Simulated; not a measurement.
# SiN, a composed functional: a self-consistent calculation at fixed positions

Program: an electronic-structure code (development build), plane waves with its own PAW datasets. The cell is a known structure type with other elements put in, at an estimated volume. It was generated, and needn't be a real material.

## Input

Lengths are in Å, energies in eV and positions fractional. Keys for the starting density, mixing and convergence are left out.

```yaml
crystal:
  lattice:
    - [0.0, 1.991303, 1.991303]
    - [1.991303, 0.0, 1.991303]
    - [1.991303, 1.991303, 0.0]
  atoms:
    - { symbol: Si, position: [0.5, 0.5, 0.5] }
    - { symbol: "N", position: [0.0, 0.0, 0.0] }
kpoints:
  mp_grid: { grid: [5, 5, 5], shift: [0, 0, 0] }
magnetization:
  spin_polarized: false
scf:
  occupations: { method: gaussian, width: 0.0599 }
hamiltonian:
  pseudopotentials: { kind: paw }
  xc: { preset: r2scan0, exx: 0.187 }
basis:
  ecutwfc: 500
```

## Result

The hybrid ran on the mesh above. Its free energy and density were then corrected to a 8×8×8 mesh, by adding the change that an r2SCAN run showed between the two meshes.

- Free energy: -1021.8727 eV per cell, -510.9363 eV per atom (its zero depends on the PAW datasets)
- Valence electrons: 9
- k-points at the start of the run: 10
- Spin: not polarised

Electrons near each atom are the smooth valence density's integral over a sphere (radii in Å: Si 1.40, N 1.02). The spheres may overlap, only waves up to 11 Å⁻¹ are summed, and the values aren't ionic charges.

| Atom | Electrons |
|---|---|
| Si 1 | 4.72 |
| N 2 | 5.27 |

Long-wave Fourier components of the smooth valence density, as its integral over the cell times exp(-iG·r), in electrons:

| h k l | d, Å | Re | Im |
|---|---|---|---|
| 0 0 1 | 2.299 | 2.28 | 0.00 |
| 0 1 0 | 2.299 | 2.28 | 0.00 |
| 1 0 0 | 2.299 | 2.28 | 0.00 |
| 1 1 1 | 2.299 | 2.28 | 0.00 |
| 0 1 1 | 1.991 | 2.19 | 0.00 |
| 1 0 1 | 1.991 | 2.19 | 0.00 |
| 1 1 0 | 1.991 | 2.19 | 0.00 |
| 0 1 -1 | 1.408 | 0.62 | 0.00 |
| 1 0 -1 | 1.408 | 0.62 | 0.00 |
| 1 1 2 | 1.408 | 0.62 | 0.00 |
| 1 2 1 | 1.408 | 0.62 | 0.00 |
| 1 -1 0 | 1.408 | 0.62 | 0.00 |
| 2 1 1 | 1.408 | 0.62 | 0.00 |
| 0 1 2 | 1.201 | 0.55 | 0.00 |

This state isn't known to be the ground state.
